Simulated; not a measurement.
# ErCo2Si2, r2SCAN: a self-consistent calculation at fixed positions

Program: an electronic-structure code (development build), plane waves with its own PAW datasets. The cell is strained, with displaced atoms. It was generated, and needn't be a real material.

## Input

Lengths are in Å, energies in eV and positions fractional. Keys for the starting density, mixing and convergence are left out.

```yaml
crystal:
  lattice:
    - [-0.013391, 3.796097, 0.065853]
    - [3.9398, -0.013391, -0.05089]
    - [2.026942, 1.808875, -4.866329]
  atoms:
    - { symbol: Er, position: [0.0371, 0.005144, 0.999084] }
    - { symbol: Co, position: [0.783207, 0.295861, 0.467401] }
    - { symbol: Co, position: [0.21736, 0.730135, 0.505603] }
    - { symbol: Si, position: [0.383815, 0.383564, 0.283596] }
    - { symbol: Si, position: [0.601607, 0.572885, 0.796416] }
kpoints:
  mp_grid: { grid: [5, 5, 4], shift: [0.0, 0.0, 0.5] }
magnetization:
  spin_polarized: false
scf:
  occupations: { method: fermi_dirac }
  lower_state_search: standard
hamiltonian:
  pseudopotentials: { kind: paw }
  xc: r2scan
basis:
  ecutwfc: 500
```

## Result

- Free energy: -23640.1353 eV per cell, -4728.0271 eV per atom (its zero depends on the PAW datasets)
- Energy extrapolated to zero smearing: -23639.9389 eV per cell
- Valence electrons: 64
- k-points at the start of the run: 50
- Spin: not polarised

Electrons near each atom are the smooth valence density's integral over a sphere (radii in Å: Er 1.40, Co 1.39, Si 1.40). The spheres may overlap, only waves up to 11 Å⁻¹ are summed, and the values aren't ionic charges.

| Atom | Electrons |
|---|---|
| Er 1 | 20.08 |
| Co 2 | 17.24 |
| Co 3 | 17.13 |
| Si 4 | 4.38 |
| Si 5 | 3.68 |

Long-wave Fourier components of the smooth valence density, as its integral over the cell times exp(-iG·r), in electrons:

| h k l | d, Å | Re | Im |
|---|---|---|---|
| 0 0 1 | 4.870 | -11.3 | -2.51 |
| 0 1 1 | 3.685 | 16.7 | -0.18 |
| 0 1 0 | 3.619 | 7.72 | -0.47 |
| 1 0 0 | 3.577 | 18.8 | -3.88 |
| 1 0 1 | 3.495 | 11.1 | -3.37 |
| 1 -1 0 | 2.741 | -9.06 | -4.81 |
| 1 1 1 | 2.724 | -8.34 | -3.66 |
| 0 1 2 | 2.538 | 14.5 | -0.55 |
| 1 0 -1 | 2.510 | 5.70 | -2.20 |
| 0 1 -1 | 2.474 | 20.3 | -1.50 |
| 0 0 2 | 2.435 | 32.8 | 4.35 |
| 1 -1 -1 | 2.434 | 34.2 | -2.67 |
| 1 0 2 | 2.426 | 11.9 | -3.16 |
| 1 1 0 | 2.384 | 32.0 | -4.78 |

This state isn't known to be the ground state.
